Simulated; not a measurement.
# La2Pd2K2O6, PBEsol: a self-consistent calculation at fixed positions

Program: an electronic-structure code (development build), plane waves with its own PAW datasets. The cell matches entry 4307584 of the Crystallography Open Database, at 1.018 times its volume per atom.

## Input

Lengths are in Å, energies in eV and positions fractional. Keys for the starting density, mixing and convergence are left out.

```yaml
crystal:
  lattice:
    - [0.0, 4.007911, 0.0]
    - [6.751881, -2.003955, 0.0]
    - [2.018955, 0.0, -7.209712]
  atoms:
    - { symbol: La, position: [0.65026, 0.30052, 0.91728] }
    - { symbol: La, position: [0.34974, 0.69948, 0.08272] }
    - { symbol: Pd, position: [0.00608, 0.01216, 0.22541] }
    - { symbol: Pd, position: [0.99392, 0.98784, 0.77459] }
    - { symbol: K, position: [0.35744, 0.71488, 0.5652] }
    - { symbol: K, position: [0.64256, 0.28512, 0.4348] }
    - { symbol: O, position: [0.8345, 0.669, 0.8642] }
    - { symbol: O, position: [0.1655, 0.331, 0.1358] }
    - { symbol: O, position: [0.4941, 0.9882, 0.797] }
    - { symbol: O, position: [0.5059, 0.0118, 0.203] }
    - { symbol: O, position: [0.151, 0.302, 0.7138] }
    - { symbol: O, position: [0.849, 0.698, 0.2862] }
kpoints:
  mp_grid: { grid: [5, 3, 3], shift: [0.0, 0.5, 0.5] }
magnetization:
  spin_polarized: false
scf:
  occupations: { method: fermi_dirac, width: 0.1057 }
  lower_state_search: "off"
hamiltonian:
  pseudopotentials: { kind: paw }
  xc: pbesol
total_charge: 1
basis:
  ecutwfc: 420
```

## Result

- Free energy: -32551.1732 eV per cell, -2712.5978 eV per atom (its zero depends on the PAW datasets)
- Energy extrapolated to zero smearing: -32551.0661 eV per cell
- Valence electrons: 111
- k-points at the start of the run: 23
- Spin: not polarised

Electrons near each atom are the smooth valence density's integral over a sphere (radii in Å: La 1.40, Pd 1.40, K 1.40, O 0.95). The spheres may overlap, only waves up to 11 Å⁻¹ are summed, and the values aren't ionic charges.

| Atom | Electrons |
|---|---|
| La 1 | 8.20 |
| La 2 | 8.20 |
| Pd 3 | 17.48 |
| Pd 4 | 17.48 |
| K 5 | 7.85 |
| K 6 | 7.85 |
| O 7 | 5.57 |
| O 8 | 5.57 |
| O 9 | 5.64 |
| O 10 | 5.64 |
| O 11 | 5.55 |
| O 12 | 5.55 |

Long-wave Fourier components of the smooth valence density, as its integral over the cell times exp(-iG·r), in electrons:

| h k l | d, Å | Re | Im |
|---|---|---|---|
| 0 0 1 | 7.210 | 14.4 | 0.00 |
| 0 1 0 | 6.502 | 25.6 | 0.00 |
| 0 1 1 | 5.644 | 5.51 | 0.00 |
| 0 1 -1 | 4.287 | 3.04 | 0.00 |
| 1 -1 0 | 3.830 | 13.7 | 0.00 |
| 1 0 0 | 3.830 | 13.7 | 0.00 |
| 0 0 2 | 3.605 | -29.7 | 0.00 |
| 0 1 2 | 3.590 | -29.3 | 0.00 |
| 1 0 1 | 3.500 | 4.76 | 0.00 |
| 1 -1 -1 | 3.500 | 4.76 | 0.00 |
| 0 2 1 | 3.318 | 1.97 | 0.00 |
| 1 0 -1 | 3.276 | 4.02 | 0.00 |
| 1 -1 1 | 3.276 | 4.02 | 0.00 |
| 0 2 0 | 3.251 | 3.62 | 0.00 |

This state isn't known to be the ground state.
